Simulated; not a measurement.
# Y2Mn2O6, PBE: a self-consistent calculation at fixed positions

Program: an electronic-structure code (development build), plane waves with its own PAW datasets. The cell is disordered. It was generated, and needn't be a real material.

## Input

Lengths are in Å, energies in eV and positions fractional. Keys for the starting density, mixing and convergence are left out.

```yaml
crystal:
  lattice:
    - [6.097663, 0.0804, 1.43554]
    - [-1.316158, 4.796977, -0.985082]
    - [-1.34699, 3.129141, 4.074927]
  atoms:
    - { symbol: "Y", position: [0.440833, 0.917936, 0.368165] }
    - { symbol: "Y", position: [0.150163, 0.176335, 0.797237] }
    - { symbol: Mn, position: [0.458266, 0.594375, 0.012659] }
    - { symbol: Mn, position: [0.928991, 0.555665, 0.294285] }
    - { symbol: O, position: [0.583261, 0.468339, 0.442893] }
    - { symbol: O, position: [0.989576, 0.752958, 0.597883] }
    - { symbol: O, position: [0.10444, 0.584715, 0.927246] }
    - { symbol: O, position: [0.521982, 0.101387, 0.743445] }
    - { symbol: O, position: [0.825755, 0.243376, 0.098773] }
    - { symbol: O, position: [0.787831, 0.319292, 0.745884] }
kpoints:
  mp_grid: { grid: [3, 4, 4], shift: [0.5, 0.0, 0.0] }
magnetization:
  spin_polarized: false
scf:
  occupations: { method: fermi_dirac }
  lower_state_search: "off"
hamiltonian:
  pseudopotentials: { kind: paw }
  xc: pbe
basis:
  ecutwfc: 420
```

## Result

- Free energy: -18884.2107 eV per cell, -1888.4211 eV per atom (its zero depends on the PAW datasets)
- Energy extrapolated to zero smearing: -18883.9724 eV per cell
- Valence electrons: 88
- k-points at the start of the run: 26
- Spin: not polarised

Electrons near each atom are the smooth valence density's integral over a sphere (radii in Å: Y 1.40, Mn 1.40, O 0.95). The spheres may overlap, only waves up to 11 Å⁻¹ are summed, and the values aren't ionic charges.

| Atom | Electrons |
|---|---|
| Y 1 | 8.79 |
| Y 2 | 8.79 |
| Mn 3 | 14.22 |
| Mn 4 | 14.26 |
| O 5 | 5.50 |
| O 6 | 5.41 |
| O 7 | 5.47 |
| O 8 | 5.52 |
| O 9 | 5.44 |
| O 10 | 5.42 |

Long-wave Fourier components of the smooth valence density, as its integral over the cell times exp(-iG·r), in electrons:

| h k l | d, Å | Re | Im |
|---|---|---|---|
| 1 0 0 | 5.983 | -0.34 | 2.91 |
| 0 0 1 | 4.660 | 5.67 | -0.67 |
| 0 1 1 | 4.346 | 4.07 | 8.47 |
| 0 1 0 | 4.273 | -19.4 | 2.12 |
| 1 -1 0 | 4.082 | -14.9 | -5.94 |
| 1 -1 -1 | 3.945 | 6.49 | 12.0 |
| 1 0 1 | 3.838 | 3.60 | -6.42 |
| 1 0 -1 | 3.534 | -10.3 | -5.74 |
| 1 1 1 | 3.203 | 6.66 | 3.25 |
| 1 1 0 | 3.080 | 0.39 | -7.63 |
| 2 0 0 | 2.992 | 23.2 | 8.88 |
| 2 -1 0 | 2.873 | -2.79 | -23.1 |
| 2 -1 -1 | 2.758 | -8.36 | -16.1 |
| 0 1 2 | 2.642 | -11.0 | 7.93 |

This state isn't known to be the ground state.
